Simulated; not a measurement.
# S2KAu, PBE with spin-orbit coupling: a self-consistent calculation at fixed positions

Program: an electronic-structure code (development build), plane waves with its own PAW datasets. The cell is a known structure type with other elements put in, at an estimated volume. It was generated, and needn't be a real material.

## Input

Lengths are in Å, energies in eV and positions fractional. Keys for the starting density, mixing and convergence are left out.

```yaml
crystal:
  lattice:
    - [4.011449, 0.0, 0.0]
    - [0.0, 6.54476, 0.0]
    - [0.0, 0.0, 3.362456]
  atoms:
    - { symbol: S, position: [0.0, 0.247, 0.5] }
    - { symbol: S, position: [0.0, 0.753, 0.5] }
    - { symbol: K, position: [0.5, 0.5, 0.0] }
    - { symbol: Au, position: [0.0, 0.0, 0.0] }
kpoints:
  mp_grid: { grid: [5, 3, 5], shift: [0.0, 0.5, 0.5] }
magnetization:
  noncollinear: true
  spin_orbit: true
scf:
  occupations: { method: fermi_dirac }
hamiltonian:
  pseudopotentials: { kind: paw_fr }
  xc: pbe
basis:
  ecutwfc: 420
```

## Result

- Free energy: -16530.6488 eV per cell, -4132.6622 eV per atom (its zero depends on the PAW datasets)
- Energy extrapolated to zero smearing: -16530.6433 eV per cell
- Valence electrons: 40
- k-points at the start of the run: 18
- Spin: spinor wavefunctions, with every site's spin moment under 0.01 μB

Electrons near each atom are the smooth valence density's integral over a sphere (radii in Å: S 1.32, K 1.40, Au 1.40). The spheres may overlap, only waves up to 11 Å⁻¹ are summed, and the values aren't ionic charges.

| Atom | Electrons |
|---|---|
| S 1 | 5.47 |
| S 2 | 5.47 |
| K 3 | 7.91 |
| Au 4 | 18.11 |

Long-wave Fourier components of the smooth valence density, as its integral over the cell times exp(-iG·r), in electrons:

| h k l | d, Å | Re | Im |
|---|---|---|---|
| 0 1 0 | 6.545 | 9.46 | 0.00 |
| 1 0 0 | 4.011 | 15.4 | 0.00 |
| 1 1 0 | 3.420 | 18.6 | 0.00 |
| 1 -1 0 | 3.420 | 18.6 | 0.00 |
| 0 0 1 | 3.362 | 11.8 | 0.00 |
| 0 2 0 | 3.272 | 11.8 | 0.00 |
| 0 1 1 | 2.991 | 6.56 | 0.00 |
| 0 1 -1 | 2.991 | 6.56 | 0.00 |
| 1 0 1 | 2.577 | 1.87 | 0.00 |
| 1 0 -1 | 2.577 | 1.87 | 0.00 |
| 1 2 0 | 2.536 | 1.94 | 0.00 |
| 1 -2 0 | 2.536 | 1.94 | 0.00 |
| 1 1 1 | 2.398 | 13.1 | 0.00 |
| 1 1 -1 | 2.398 | 13.1 | 0.00 |

This state isn't known to be the ground state.
